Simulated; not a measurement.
# Mg2BiPbLi4, r2SCAN: a self-consistent calculation at fixed positions

Program: an electronic-structure code (development build), plane waves with its own PAW datasets. The cell is a crystal's, with a point defect. It was generated, and needn't be a real material.

## Input

Lengths are in Å, energies in eV and positions fractional. Keys for the starting density, mixing and convergence are left out.

```yaml
crystal:
  lattice:
    - [-3.327484, 6.620324, 3.290141]
    - [3.327273, -0.02556, 3.34105]
    - [3.267527, 3.26309, 0.034187]
  atoms:
    - { symbol: Mg, position: [0.988611, 0.994806, 0.969419] }
    - { symbol: Mg, position: [0.499378, 0.508162, 0.987837] }
    - { symbol: Bi, position: [0.238902, 0.720818, 0.507858] }
    - { symbol: Pb, position: [0.721023, 0.253983, 0.513064] }
    - { symbol: Li, position: [0.127501, 0.353249, 0.248249] }
    - { symbol: Li, position: [0.62887, 0.858265, 0.226893] }
    - { symbol: Li, position: [0.3895, 0.11354, 0.79856] }
    - { symbol: Li, position: [0.894681, 0.585346, 0.739414] }
kpoints:
  mp_grid: { grid: [3, 5, 5], shift: [0.5, 0.0, 0.5] }
magnetization:
  spin_polarized: false
scf:
  occupations: { method: fermi_dirac }
  lower_state_search: "off"
hamiltonian:
  pseudopotentials: { kind: paw }
  xc: r2scan
basis:
  ecutwfc: 500
```

## Result

- Free energy: -29007.3653 eV per cell, -3625.9207 eV per atom (its zero depends on the PAW datasets)
- Energy extrapolated to zero smearing: -29007.3401 eV per cell
- Valence electrons: 61
- k-points at the start of the run: 38
- Spin: not polarised

Electrons near each atom are the smooth valence density's integral over a sphere (radii in Å: Mg 1.40, Bi 1.40, Pb 1.40, Li 1.40). The spheres may overlap, only waves up to 11 Å⁻¹ are summed, and the values aren't ionic charges.

| Atom | Electrons |
|---|---|
| Mg 1 | 8.87 |
| Mg 2 | 8.89 |
| Bi 3 | 13.04 |
| Pb 4 | 12.25 |
| Li 5 | 2.81 |
| Li 6 | 2.88 |
| Li 7 | 2.93 |
| Li 8 | 2.85 |

Long-wave Fourier components of the smooth valence density, as its integral over the cell times exp(-iG·r), in electrons:

| h k l | d, Å | Re | Im |
|---|---|---|---|
| 1 0 0 | 7.629 | -1.30 | -0.40 |
| 0 1 0 | 4.013 | -2.29 | 0.71 |
| 0 1 1 | 3.978 | 3.20 | 0.40 |
| 1 0 1 | 3.944 | -0.34 | 1.84 |
| 1 -1 0 | 3.854 | -4.10 | 0.08 |
| 2 0 0 | 3.814 | -2.34 | -3.64 |
| 1 1 1 | 3.814 | -4.87 | -0.12 |
| 0 0 1 | 3.762 | -2.86 | 3.24 |
| 1 1 0 | 3.311 | 23.6 | 3.32 |
| 1 -1 -1 | 3.297 | 23.8 | 1.94 |
| 2 0 1 | 3.293 | 23.4 | 7.28 |
| 2 -1 0 | 3.058 | 2.82 | 1.18 |
| 2 1 1 | 3.034 | 0.18 | 3.13 |
| 1 0 -1 | 2.996 | 0.28 | -0.03 |

This state isn't known to be the ground state.
